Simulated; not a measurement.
# FeSnAg2S4, a composed functional: a self-consistent calculation at fixed positions

Program: an electronic-structure code (development build), plane waves with its own PAW datasets. The cell is strained, with displaced atoms. It was generated, and needn't be a real material.

## Input

Lengths are in Å, energies in eV and positions fractional. Keys for the starting density, mixing and convergence are left out.

```yaml
crystal:
  lattice:
    - [-0.056346, 5.794459, 0.272371]
    - [5.60322, -0.056346, -0.07662]
    - [2.846586, 2.609023, -5.480848]
  atoms:
    - { symbol: Fe, position: [0.992645, 0.013904, 0.977616] }
    - { symbol: Sn, position: [0.5212, 0.487769, 0.00098] }
    - { symbol: Ag, position: [0.225326, 0.771392, 0.508633] }
    - { symbol: Ag, position: [0.734316, 0.247913, 0.48355] }
    - { symbol: S, position: [0.351876, 0.369105, 0.753358] }
    - { symbol: S, position: [0.62051, 0.097633, 0.289102] }
    - { symbol: S, position: [0.920247, 0.860241, 0.718061] }
    - { symbol: S, position: [0.12632, 0.645635, 0.247268] }
kpoints:
  mp_grid: { grid: [4, 4, 3], shift: [0.0, 0.5, 0.0] }
magnetization:
  spin_polarized: false
scf:
  occupations: { method: cold, width: 0.15 }
  lower_state_search: "off"
hamiltonian:
  pseudopotentials: { kind: paw }
  xc: { exchange: b88, correlation: pbe }
basis:
  ecutwfc: 420
```

## Result

- Free energy: -29369.5781 eV per cell, -3671.1973 eV per atom (its zero depends on the PAW datasets)
- Energy extrapolated to zero smearing: -29369.5771 eV per cell
- Valence electrons: 92
- k-points at the start of the run: 24
- Spin: not polarised

Electrons near each atom are the smooth valence density's integral over a sphere (radii in Å: Fe 1.40, Sn 1.40, Ag 1.40, S 1.32). The spheres may overlap, only waves up to 11 Å⁻¹ are summed, and the values aren't ionic charges.

| Atom | Electrons |
|---|---|
| Fe 1 | 15.29 |
| Sn 2 | 12.20 |
| Ag 3 | 18.54 |
| Ag 4 | 18.31 |
| S 5 | 5.34 |
| S 6 | 5.64 |
| S 7 | 5.63 |
| S 8 | 5.28 |

Long-wave Fourier components of the smooth valence density, as its integral over the cell times exp(-iG·r), in electrons:

| h k l | d, Å | Re | Im |
|---|---|---|---|
| 0 0 1 | 5.559 | -9.39 | 1.14 |
| 1 0 0 | 5.332 | 5.02 | 0.61 |
| 0 1 1 | 5.054 | -2.67 | -0.94 |
| 0 1 0 | 4.952 | 6.00 | -1.06 |
| 1 0 1 | 4.940 | 5.69 | 4.15 |
| 1 -1 0 | 4.057 | -6.81 | -6.86 |
| 1 1 1 | 3.985 | -6.62 | -3.30 |
| 1 -1 -1 | 3.416 | 46.8 | -9.73 |
| 1 1 0 | 3.312 | 47.3 | 12.8 |
| 1 0 -1 | 3.260 | -0.44 | -2.05 |
| 1 1 2 | 3.170 | 45.2 | -6.04 |
| 1 -1 1 | 3.154 | 45.9 | 17.9 |
| 0 1 2 | 3.127 | 10.7 | 1.26 |
| 0 1 -1 | 3.055 | 1.72 | -2.65 |

This state isn't known to be the ground state.
